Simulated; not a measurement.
# TlBiS2, a composed functional: a self-consistent calculation at fixed positions

Program: an electronic-structure code (development build), plane waves with its own PAW datasets. The cell is strained, with displaced atoms. It was generated, and needn't be a real material.

## Input

Lengths are in Å, energies in eV and positions fractional. Keys for the starting density, mixing and convergence are left out.

```yaml
crystal:
  lattice:
    - [2.073022, 3.433885, -0.044498]
    - [-1.964143, 3.371023, -0.074402]
    - [0.01683, -2.390251, 7.036291]
  atoms:
    - { symbol: Tl, position: [0.491855, 0.50067, 0.493068] }
    - { symbol: Bi, position: [0.017082, 0.012961, 0.009709] }
    - { symbol: S, position: [0.261557, 0.271236, 0.777671] }
    - { symbol: S, position: [0.724512, 0.752794, 0.197887] }
kpoints:
  mp_grid: { grid: [5, 5, 3], shift: [0.0, 0.0, 0.0] }
magnetization:
  spin_polarized: false
scf:
  occupations: { method: gaussian, width: 0.1803 }
  lower_state_search: "off"
hamiltonian:
  pseudopotentials: { kind: paw }
  xc:
    exchange: { pbe: { weight: 1.0, kappa: 1.096, mu: 0.2766 } }
    correlation: { pbe: { weight: 1.0, beta: 0.0446 } }
basis:
  ecutwfc: 420
```

## Result

- Free energy: -25928.3676 eV per cell, -6482.0919 eV per atom (its zero depends on the PAW datasets)
- Energy extrapolated to zero smearing: -25928.3676 eV per cell
- Valence electrons: 40
- k-points at the start of the run: 38
- Spin: not polarised

Electrons near each atom are the smooth valence density's integral over a sphere (radii in Å: Tl 1.40, Bi 1.40, S 1.32). The spheres may overlap, only waves up to 11 Å⁻¹ are summed, and the values aren't ionic charges.

| Atom | Electrons |
|---|---|
| Tl 1 | 11.23 |
| Bi 2 | 12.77 |
| S 3 | 5.33 |
| S 4 | 5.44 |

Long-wave Fourier components of the smooth valence density, as its integral over the cell times exp(-iG·r), in electrons:

| h k l | d, Å | Re | Im |
|---|---|---|---|
| 0 0 1 | 6.993 | 4.19 | -1.04 |
| 0 0 2 | 3.496 | 11.2 | -1.27 |
| 1 0 0 | 3.469 | 0.22 | -1.38 |
| 1 1 -1 | 3.375 | 0.44 | -1.09 |
| 0 1 0 | 3.361 | 0.61 | -0.64 |
| 1 0 -1 | 3.341 | 10.1 | -0.14 |
| 0 1 -1 | 3.284 | 10.2 | 0.37 |
| 1 1 0 | 3.201 | 9.79 | -1.03 |
| 1 0 1 | 2.917 | 19.0 | -0.03 |
| 1 1 -2 | 2.900 | 19.0 | -1.68 |
| 0 1 1 | 2.826 | 18.4 | -0.77 |
| 1 0 -2 | 2.703 | -0.80 | 0.51 |
| 0 1 -2 | 2.693 | -0.96 | 1.28 |
| 1 1 1 | 2.597 | -1.02 | -2.26 |

This state isn't known to be the ground state.
